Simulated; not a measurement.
# LuO, r2SCAN: a self-consistent calculation at fixed positions

Program: an electronic-structure code (development build), plane waves with its own PAW datasets. The cell is a known structure type with other elements put in, then strained and with its atoms displaced. It was generated, and needn't be a real material.

## Input

Lengths are in Å, energies in eV and positions fractional. Keys for the starting density, mixing and convergence are left out.

```yaml
crystal:
  lattice:
    - [-0.031226, 2.491161, 2.4757]
    - [2.452095, -0.047156, 2.491629]
    - [2.488857, 2.543853, -0.083917]
  atoms:
    - { symbol: Lu, position: [0.986354, 0.952081, 0.037638] }
    - { symbol: O, position: [0.514701, 0.486873, 0.544616] }
kpoints:
  mp_grid: { grid: [6, 6, 6], shift: [0.0, 0.0, 0.0] }
magnetization:
  spin_polarized: false
scf:
  occupations: { method: tetrahedron }
  lower_state_search: "off"
hamiltonian:
  pseudopotentials: { kind: paw }
  xc: r2scan
basis:
  ecutwfc: 500
```

## Result

- Free energy: -15314.8261 eV per cell, -7657.4130 eV per atom (its zero depends on the PAW datasets)
- Valence electrons: 31
- k-points at the start of the run: 112
- Spin: not polarised

Electrons near each atom are the smooth valence density's integral over a sphere (radii in Å: Lu 1.40, O 0.95). The spheres may overlap, only waves up to 11 Å⁻¹ are summed, and the values aren't ionic charges.

| Atom | Electrons |
|---|---|
| Lu 1 | 22.85 |
| O 2 | 5.62 |

Long-wave Fourier components of the smooth valence density, as the integral over the cell of the density times exp(-iG·r), in electrons:

| h k l | d, Å | Re | Im |
|---|---|---|---|
| 0 0 1 | 2.973 | 12.4 | -2.78 |
| 0 1 0 | 2.915 | 11.8 | 4.66 |
| 1 0 0 | 2.893 | 12.4 | 1.85 |
| 1 1 1 | 2.844 | 12.3 | 3.75 |
| 1 0 1 | 2.540 | 19.0 | -3.76 |
| 1 1 0 | 2.523 | 18.2 | 5.76 |
| 0 1 1 | 2.485 | 19.0 | 0.21 |
| 0 1 -1 | 1.826 | 12.2 | 6.75 |
| 1 0 -1 | 1.795 | 13.0 | 4.00 |
| 1 1 2 | 1.778 | 13.0 | -2.30 |
| 1 -1 0 | 1.775 | 13.2 | -2.77 |
| 2 1 1 | 1.756 | 12.8 | 1.62 |
| 1 2 1 | 1.747 | 12.0 | 4.18 |
| 1 1 -1 | 1.549 | 5.55 | 4.77 |

This state isn't known to be the ground state.
